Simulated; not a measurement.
# Rh, r2SCAN: a self-consistent calculation at fixed positions

Program: an electronic-structure code (development build), plane waves with its own PAW datasets. The system is an isolated atom, molecule or cluster in a periodic box.

## Input

Lengths are in Å, energies in eV and positions fractional. Keys for the starting density, mixing and convergence are left out.

```yaml
crystal:
  lattice:
    - [8.983344, 0.0, 0.0]
    - [0.0, 10.882845, 0.0]
    - [0.0, 0.0, 10.151854]
  atoms:
    - { symbol: Rh, position: [0.279913, 0.16858, 0.005011] }
kpoints:
  mp_grid: { grid: [1, 1, 1], shift: [0.0, 0.0, 0.0] }
magnetization:
  spin_polarized: false
scf:
  occupations: { method: cold, width: 0.0234 }
  lower_state_search: "off"
hamiltonian:
  pseudopotentials: { kind: paw }
  xc: r2scan
basis:
  ecutwfc: 500
```

## Result

- Free energy: -6408.4020 eV per cell, -6408.4020 eV per atom (its zero depends on the PAW datasets)
- Energy extrapolated to zero smearing: -6408.4000 eV per cell
- Valence electrons: 17
- k-points at the start of the run: 1
- Spin: not polarised

Electrons near each atom are the smooth valence density's integral over a sphere (radii in Å: Rh 1.40). The spheres may overlap, only waves up to 11 Å⁻¹ are summed, and the values aren't ionic charges.

| Atom | Electrons |
|---|---|
| Rh 1 | 15.86 |

Long-wave Fourier components of the smooth valence density, as its integral over the cell times exp(-iG·r), in electrons:

| h k l | d, Å | Re | Im |
|---|---|---|---|
| 0 1 0 | 10.883 | 8.01 | -14.3 |
| 0 0 1 | 10.152 | 16.3 | -0.51 |
| 1 0 0 | 8.983 | -3.00 | -15.8 |
| 0 1 1 | 7.423 | 7.24 | -13.9 |
| 0 1 -1 | 7.423 | 8.10 | -13.4 |
| 1 1 0 | 6.928 | -14.7 | -4.93 |
| 1 -1 0 | 6.928 | 11.9 | -9.97 |
| 1 0 1 | 6.728 | -3.35 | -15.0 |
| 1 0 -1 | 6.728 | -2.40 | -15.2 |
| 1 1 1 | 5.722 | -14.2 | -4.28 |
| 1 1 -1 | 5.722 | -13.9 | -5.17 |
| 1 -1 1 | 5.722 | 11.1 | -9.92 |
| 1 -1 -1 | 5.722 | 11.7 | -9.21 |
| 0 2 0 | 5.441 | -7.64 | -12.5 |

A later search on this cell and these settings reached a state 25 meV per atom lower, so the state above isn't the ground state.
